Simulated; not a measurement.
# RuLi2F2, PBE0: a self-consistent calculation at fixed positions

Program: an electronic-structure code (development build), plane waves with its own PAW datasets. The cell is a known structure type with other elements put in, at an estimated volume. It was generated, and needn't be a real material.

## Input

Lengths are in Å, energies in eV and positions fractional. Keys for the starting density, mixing and convergence are left out.

```yaml
crystal:
  lattice:
    - [0.0, 2.946638, 0.0]
    - [3.96879, 0.0, 0.0]
    - [1.984395, 1.473319, -4.785239]
  atoms:
    - { symbol: Ru, position: [0.0, 0.5, 0.0], spin: 2.0 }
    - { symbol: Li, position: [0.293, 0.793, 0.414] }
    - { symbol: Li, position: [0.707, 0.207, 0.586] }
    - { symbol: F, position: [0.356, 0.356, 0.288] }
    - { symbol: F, position: [0.644, 0.644, 0.712] }
kpoints:
  mp_grid: { grid: [4, 3, 2], shift: [0, 0, 0] }
magnetization:
  spin_polarized: true
scf:
  occupations: { method: fermi_dirac }
hamiltonian:
  pseudopotentials: { kind: paw }
  xc: pbe0
basis:
  ecutwfc: 420
```

## Result

The hybrid ran on the mesh above. Its free energy and density were then corrected to a 6×5×4 mesh, by adding the change that a PBE run showed between the two meshes.

- Free energy: -7905.2036 eV per cell, -1581.0407 eV per atom (its zero depends on the PAW datasets)
- Valence electrons: 36
- k-points at the start of the run: 14
- Spin: collinear, with every site's spin moment under 0.01 μB

Electrons near each atom are the smooth valence density's integral over a sphere (radii in Å: Ru 1.40, Li 1.40, F 0.96). The spheres may overlap, only waves up to 11 Å⁻¹ are summed, and the values aren't ionic charges.

| Atom | Electrons |
|---|---|
| Ru 1 | 15.46 |
| Li 2 | 3.07 |
| Li 3 | 3.07 |
| F 4 | 6.84 |
| F 5 | 6.84 |

Long-wave Fourier components of the smooth valence density, as its integral over the cell times exp(-iG·r), in electrons:

| h k l | d, Å | Re | Im |
|---|---|---|---|
| 0 0 1 | 4.785 | 6.29 | 0.00 |
| 0 1 0 | 3.666 | -17.3 | 0.00 |
| 0 1 1 | 3.666 | -17.3 | 0.00 |
| 1 0 0 | 2.816 | 1.96 | 0.00 |
| 1 0 1 | 2.816 | 1.97 | 0.00 |
| 0 1 2 | 2.486 | -1.45 | 0.00 |
| 0 1 -1 | 2.486 | -1.45 | 0.00 |
| 0 0 2 | 2.393 | 0.94 | 0.00 |
| 1 1 1 | 2.366 | -1.46 | 0.00 |
| 1 -1 0 | 2.366 | -1.46 | 0.00 |
| 1 0 2 | 2.165 | 16.9 | 0.00 |
| 1 0 -1 | 2.165 | 16.9 | 0.00 |
| 1 1 0 | 2.121 | -5.92 | 0.00 |
| 1 1 2 | 2.121 | -5.91 | 0.00 |

This state isn't known to be the ground state.
